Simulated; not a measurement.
# O4Cl2Cd2Bi2, a composed functional: a self-consistent calculation at fixed positions

Program: an electronic-structure code (development build), plane waves with its own PAW datasets. The cell matches entry 2012362 of the Crystallography Open Database, at 0.978 times its volume per atom.

## Input

Lengths are in Å, energies in eV and positions fractional. Keys for the starting density, mixing and convergence are left out.

```yaml
crystal:
  lattice:
    - [7.532836, 0.0, 0.0]
    - [0.0, 4.109713, 0.0]
    - [-1.202287, 0.0, 5.894133]
  atoms:
    - { symbol: O, position: [0.864, 0.25, 0.513] }
    - { symbol: O, position: [0.136, 0.75, 0.487] }
    - { symbol: O, position: [0.4, 0.25, 0.555] }
    - { symbol: O, position: [0.6, 0.75, 0.445] }
    - { symbol: Cl, position: [0.8182, 0.75, 0.036] }
    - { symbol: Cl, position: [0.1818, 0.25, 0.964] }
    - { symbol: Cd, position: [0.9092, 0.75, 0.6637] }
    - { symbol: Cd, position: [0.0908, 0.25, 0.3363] }
    - { symbol: Bi, position: [0.5954, 0.25, 0.3101] }
    - { symbol: Bi, position: [0.4046, 0.75, 0.6899] }
kpoints:
  mp_grid: { grid: [3, 5, 3], shift: [0.5, 0.5, 0.0] }
magnetization:
  spin_polarized: false
scf:
  occupations: { method: fermi_dirac, width: 0.0156 }
  lower_state_search: "off"
hamiltonian:
  pseudopotentials: { kind: paw }
  xc:
    exchange: { pbe: { weight: 1.0, kappa: 0.461, mu: 0.2508 } }
    correlation: { pbe: { weight: 1.0, beta: 0.0778 } }
basis:
  ecutwfc: 420
```

## Result

- Free energy: -45781.1655 eV per cell, -4578.1165 eV per atom (its zero depends on the PAW datasets)
- Energy extrapolated to zero smearing: -45781.1655 eV per cell
- Valence electrons: 108
- k-points at the start of the run: 15
- Spin: not polarised

Electrons near each atom are the smooth valence density's integral over a sphere (radii in Å: O 0.95, Cl 1.28, Cd 1.40, Bi 1.40). The spheres may overlap, only waves up to 11 Å⁻¹ are summed, and the values aren't ionic charges.

| Atom | Electrons |
|---|---|
| O 1 | 5.65 |
| O 2 | 5.65 |
| O 3 | 5.68 |
| O 4 | 5.68 |
| Cl 5 | 6.21 |
| Cl 6 | 6.21 |
| Cd 7 | 18.76 |
| Cd 8 | 18.76 |
| Bi 9 | 12.80 |
| Bi 10 | 12.80 |

Long-wave Fourier components of the smooth valence density, as the integral over the cell of the density times exp(-iG·r), in electrons:

| h k l | d, Å | Re | Im |
|---|---|---|---|
| 1 0 0 | 7.381 | 13.0 | 0.00 |
| 0 0 1 | 5.894 | -37.5 | 0.00 |
| 1 0 -1 | 5.133 | -2.21 | 0.00 |
| 1 0 1 | 4.213 | -3.05 | 0.00 |
| 2 0 0 | 3.690 | 15.3 | 0.00 |
| 1 1 0 | 3.591 | -12.0 | 0.00 |
| 1 -1 0 | 3.591 | 12.0 | 0.00 |
| 2 0 -1 | 3.454 | 25.3 | 0.00 |
| 0 1 1 | 3.371 | -35.2 | 0.00 |
| 0 1 -1 | 3.371 | 35.2 | 0.00 |
| 1 1 -1 | 3.208 | 4.34 | 0.00 |
| 1 -1 -1 | 3.208 | -4.34 | 0.00 |
| 1 0 -2 | 2.947 | -5.61 | 0.00 |
| 0 0 2 | 2.947 | -1.90 | 0.00 |

This state isn't known to be the ground state.
